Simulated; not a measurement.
# RuNaO2, r2SCAN with spin-orbit coupling: a self-consistent calculation at fixed positions

Program: an electronic-structure code (development build), plane waves with its own PAW datasets. The cell is strained, with displaced atoms. It was generated, and needn't be a real material.

## Input

Lengths are in Å, energies in eV and positions fractional. Keys for the starting density, mixing and convergence are left out.

```yaml
crystal:
  lattice:
    - [1.557829, 2.674558, -0.003074]
    - [-1.555263, 2.673077, 0.00392]
    - [-0.013594, -1.781652, 5.648265]
  atoms:
    - { symbol: Ru, position: [0.508233, 0.485557, 0.510338], spin: 2, spin_axis: [-0.74217, 0.21082, -0.63619] }
    - { symbol: Na, position: [0.950231, 0.988897, 0.005681] }
    - { symbol: O, position: [0.274167, 0.202138, 0.734846] }
    - { symbol: O, position: [0.777567, 0.822786, 0.318501] }
kpoints:
  mp_grid: { grid: [7, 7, 3], shift: [0.5, 0.5, 0.0] }
magnetization:
  noncollinear: true
  spin_orbit: true
scf:
  occupations: { method: fermi_dirac, width: 0.0424 }
hamiltonian:
  pseudopotentials: { kind: paw_fr }
  xc: r2scan
basis:
  ecutwfc: 500
```

## Result

- Free energy: -8509.3595 eV per cell, -2127.3399 eV per atom (its zero depends on the PAW datasets)
- Energy extrapolated to zero smearing: -8509.3546 eV per cell
- Valence electrons: 37
- k-points at the start of the run: 147
- Spin: spinor wavefunctions
- Total spin moment of the cell: about (-0.7, 0.2, -0.6) μB

Electrons near each atom are the smooth valence density's integral over a sphere (radii in Å: Ru 1.40, Na 1.40, O 0.95). The spheres may overlap, only waves up to 11 Å⁻¹ are summed, and the values aren't ionic charges. The spin moments are the program's own, under a smooth weight round each atom that overlaps its neighbours', so an atom can show some of a neighbour's spin and they needn't add up to the total.

| Atom | Electrons | Spin moment (x, y, z), μB |
|---|---|---|
| Ru 1 | 15.19 | -0.55, 0.15, -0.47 |
| Na 2 | 8.45 | 0.00, 0.00, 0.00 |
| O 3 | 5.65 | -0.09, 0.03, -0.08 |
| O 4 | 5.71 | -0.12, 0.03, -0.10 |

Long-wave Fourier components of the smooth valence density, as the integral over the cell of the density times exp(-iG·r), in electrons:

| h k l | d, Å | Re | Im |
|---|---|---|---|
| 0 0 1 | 5.649 | -8.38 | 1.12 |
| 0 0 2 | 2.824 | 8.32 | 0.86 |
| 0 1 0 | 2.658 | 0.86 | -0.57 |
| 1 0 0 | 2.657 | -2.39 | 2.37 |
| 1 1 -1 | 2.641 | -3.70 | 1.79 |
| 1 0 -1 | 2.568 | 6.34 | 2.21 |
| 0 1 -1 | 2.560 | 6.42 | 1.23 |
| 1 1 0 | 2.550 | 6.75 | 4.42 |
| 0 1 1 | 2.275 | 18.4 | -1.00 |
| 1 0 1 | 2.268 | 18.9 | -1.41 |
| 1 1 -2 | 2.261 | 19.1 | 4.38 |
| 1 0 -2 | 2.111 | 1.84 | 2.12 |
| 0 1 -2 | 2.103 | 0.12 | -0.39 |
| 1 1 1 | 2.099 | 2.43 | 0.51 |

This state isn't known to be the ground state.
